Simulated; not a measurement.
# Ni6C2Be, PBE: a self-consistent calculation at fixed positions

Program: an electronic-structure code (development build), plane waves with its own PAW datasets. The cell is a crystal's, with a point defect. It was generated, and needn't be a real material.

## Input

Lengths are in Å, energies in eV and positions fractional. Keys for the starting density, mixing and convergence are left out.

```yaml
crystal:
  lattice:
    - [4.663539, -0.016962, 0.178284]
    - [-2.346459, 4.226947, -0.259969]
    - [-2.168027, 1.228054, 4.233239]
  atoms:
    - { symbol: Ni, position: [0.599082, 0.777383, 0.745007] }
    - { symbol: Ni, position: [0.260729, 0.097627, 0.742934] }
    - { symbol: Ni, position: [0.906134, 0.403291, 0.737748] }
    - { symbol: Ni, position: [0.454183, 0.2857, 0.244464] }
    - { symbol: Ni, position: [0.751844, 0.916003, 0.25068] }
    - { symbol: Ni, position: [0.068994, 0.569825, 0.256627] }
    - { symbol: C, position: [0.009542, 0.003353, 0.979589] }
    - { symbol: C, position: [0.482106, 0.511615, 0.506563] }
    - { symbol: Be, position: [0.194057, 0.874784, 0.454827] }
kpoints:
  mp_grid: { grid: [5, 5, 4], shift: [0.0, 0.5, 0.5] }
magnetization:
  spin_polarized: false
scf:
  occupations: { method: gaussian, width: 0.1968 }
  lower_state_search: "off"
hamiltonian:
  pseudopotentials: { kind: paw }
  xc: pbe
total_charge: 2
basis:
  ecutwfc: 420
```

## Result

- Free energy: -35662.3692 eV per cell, -3962.4855 eV per atom (its zero depends on the PAW datasets)
- Energy extrapolated to zero smearing: -35662.3192 eV per cell
- Valence electrons: 116
- k-points at the start of the run: 50
- Spin: not polarised

Electrons near each atom are the smooth valence density's integral over a sphere (radii in Å: Ni 1.38, C 1.06, Be 1.31). The spheres may overlap, only waves up to 11 Å⁻¹ are summed, and the values aren't ionic charges.

| Atom | Electrons |
|---|---|
| Ni 1 | 18.27 |
| Ni 2 | 18.24 |
| Ni 3 | 17.66 |
| Ni 4 | 17.93 |
| Ni 5 | 17.88 |
| Ni 6 | 17.92 |
| C 7 | 4.00 |
| C 8 | 3.96 |
| Be 9 | 3.97 |

Long-wave Fourier components of the smooth valence density, as its integral over the cell times exp(-iG·r), in electrons:

| h k l | d, Å | Re | Im |
|---|---|---|---|
| 0 0 1 | 4.359 | -3.76 | 0.13 |
| 0 1 0 | 4.105 | -0.66 | -2.23 |
| 1 0 0 | 3.914 | -0.95 | 5.11 |
| 1 -1 -1 | 3.778 | 3.38 | 0.01 |
| 1 -1 0 | 3.638 | 4.36 | 0.20 |
| 1 0 -1 | 3.413 | 1.24 | 0.71 |
| 0 1 1 | 3.412 | 7.02 | 5.25 |
| 0 1 -1 | 2.691 | 2.65 | -6.32 |
| 1 0 1 | 2.582 | 4.01 | 0.29 |
| 1 -1 -2 | 2.427 | 4.20 | -0.36 |
| 1 -2 -1 | 2.405 | -32.1 | -0.79 |
| 1 1 0 | 2.400 | -31.0 | 2.53 |
| 2 -1 -1 | 2.327 | -31.3 | 2.46 |
| 1 -1 1 | 2.316 | 0.23 | -0.65 |

This state isn't known to be the ground state.
